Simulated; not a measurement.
# STh, PBE0: a self-consistent calculation at fixed positions

Program: an electronic-structure code (development build), plane waves with its own PAW datasets. The cell is a known structure type with other elements put in, then strained and with its atoms displaced. It was generated, and needn't be a real material.

## Input

Lengths are in Å, energies in eV and positions fractional. Keys for the starting density, mixing and convergence are left out.

```yaml
crystal:
  lattice:
    - [-7.8e-05, 2.837855, 2.862798]
    - [2.817464, 0.015221, 2.847499]
    - [2.884235, 2.889327, -0.051549]
  atoms:
    - { symbol: S, position: [0.515535, 0.441758, 0.515135] }
    - { symbol: Th, position: [0.000953, 0.962954, 0.996691] }
kpoints:
  mp_grid: { grid: [3, 3, 3], shift: [0, 0, 0] }
magnetization:
  spin_polarized: false
scf:
  occupations: { method: fermi_dirac }
hamiltonian:
  pseudopotentials: { kind: paw }
  xc: pbe0
basis:
  ecutwfc: 420
```

## Result

The hybrid ran on the mesh above. Its free energy and density were then corrected to a 6×6×5 mesh, by adding the change that a PBE run showed between the two meshes.

- Free energy: -14138.9984 eV per cell, -7069.4992 eV per atom (its zero depends on the PAW datasets)
- Valence electrons: 18
- k-points at the start of the run: 14
- Spin: not polarised

Electrons near each atom are the smooth valence density's integral over a sphere (radii in Å: S 1.32, Th 1.40). The spheres may overlap, only waves up to 11 Å⁻¹ are summed, and the values aren't ionic charges.

| Atom | Electrons |
|---|---|
| S 1 | 5.60 |
| Th 2 | 8.55 |

Long-wave Fourier components of the smooth valence density, as its integral over the cell times exp(-iG·r), in electrons:

| h k l | d, Å | Re | Im |
|---|---|---|---|
| 0 0 1 | 3.371 | 1.56 | 0.41 |
| 1 1 1 | 3.291 | 1.35 | 0.58 |
| 1 0 0 | 3.291 | 1.46 | 0.28 |
| 0 1 0 | 3.267 | 1.51 | -0.07 |
| 1 1 0 | 2.880 | 5.68 | 1.41 |
| 1 0 1 | 2.855 | 5.70 | -0.41 |
| 0 1 1 | 2.850 | 5.51 | 1.47 |
| 1 0 -1 | 2.050 | 2.06 | -0.03 |
| 1 1 2 | 2.041 | 1.97 | 0.36 |
| 0 1 -1 | 2.040 | 1.91 | 0.65 |
| 2 1 1 | 2.015 | 1.87 | 0.31 |
| 1 2 1 | 2.003 | 1.63 | 0.91 |
| 1 -1 0 | 1.994 | 1.69 | -0.61 |
| 1 1 -1 | 1.755 | 0.09 | -0.04 |

This state isn't known to be the ground state.
